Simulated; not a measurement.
# Br3Se6, r2SCANh: a self-consistent calculation at fixed positions

Program: an electronic-structure code (development build), plane waves with its own PAW datasets. The cell is a known structure type with other elements put in, then strained and with its atoms displaced. It was generated, and needn't be a real material.

## Input

Lengths are in Å, energies in eV and positions fractional. Keys for the starting density, mixing and convergence are left out.

```yaml
crystal:
  lattice:
    - [6.350895, -0.160743, -0.141374]
    - [-3.314655, 5.939653, 0.22306]
    - [-0.156362, 0.194598, 7.533765]
  atoms:
    - { symbol: Br, position: [0.462543, 0.98586, 0.343215] }
    - { symbol: Br, position: [0.993327, 0.463713, 0.688744] }
    - { symbol: Br, position: [0.527183, 0.541723, 0.997426] }
    - { symbol: Se, position: [0.427267, 0.269486, 0.213017] }
    - { symbol: Se, position: [0.743705, 0.149937, 0.5317] }
    - { symbol: Se, position: [0.877173, 0.57571, 0.899372] }
    - { symbol: Se, position: [0.271484, 0.403101, 0.791319] }
    - { symbol: Se, position: [0.162838, 0.734684, 0.446542] }
    - { symbol: Se, position: [0.605668, 0.849024, 0.112366] }
kpoints:
  mp_grid: { grid: [2, 2, 2], shift: [0, 0, 0] }
magnetization:
  spin_polarized: false
scf:
  occupations: { method: fermi_dirac, width: 0.1186 }
hamiltonian:
  pseudopotentials: { kind: paw }
  xc: r2scanh
basis:
  ecutwfc: 500
```

## Result

The hybrid ran on the mesh above. Its free energy and density were then corrected to a 4×3×3 mesh, by adding the change that an r2SCAN run showed between the two meshes.

- Free energy: -41224.4407 eV per cell, -4580.4934 eV per atom (its zero depends on the PAW datasets)
- Valence electrons: 117
- k-points at the start of the run: 8
- Spin: not polarised

Electrons near each atom are the smooth valence density's integral over a sphere (radii in Å: Br 1.40, Se 1.40). The spheres may overlap, only waves up to 11 Å⁻¹ are summed, and the values aren't ionic charges.

| Atom | Electrons |
|---|---|
| Br 1 | 7.27 |
| Br 2 | 6.92 |
| Br 3 | 7.05 |
| Se 4 | 15.35 |
| Se 5 | 15.42 |
| Se 6 | 15.40 |
| Se 7 | 15.59 |
| Se 8 | 15.65 |
| Se 9 | 15.27 |

Long-wave Fourier components of the smooth valence density, as its integral over the cell times exp(-iG·r), in electrons:

| h k l | d, Å | Re | Im |
|---|---|---|---|
| 0 0 1 | 7.521 | 2.36 | -2.35 |
| 0 1 0 | 5.848 | -15.7 | -0.90 |
| 1 -1 0 | 5.689 | -16.1 | 1.59 |
| 1 0 0 | 5.467 | -13.6 | 0.27 |
| 0 1 1 | 4.733 | -13.0 | -19.6 |
| 1 -1 -1 | 4.677 | 41.0 | -1.57 |
| 0 1 -1 | 4.508 | -23.7 | 33.9 |
| 1 0 -1 | 4.448 | -12.4 | -19.4 |
| 1 -1 1 | 4.409 | 22.3 | -1.31 |
| 1 0 1 | 4.397 | -13.6 | 34.9 |
| 0 0 2 | 3.761 | 4.53 | 4.03 |
| 1 -2 0 | 3.394 | -12.6 | 27.2 |
| 1 1 0 | 3.253 | -15.6 | 25.2 |
| 0 1 2 | 3.238 | 1.86 | 1.32 |

This state isn't known to be the ground state.
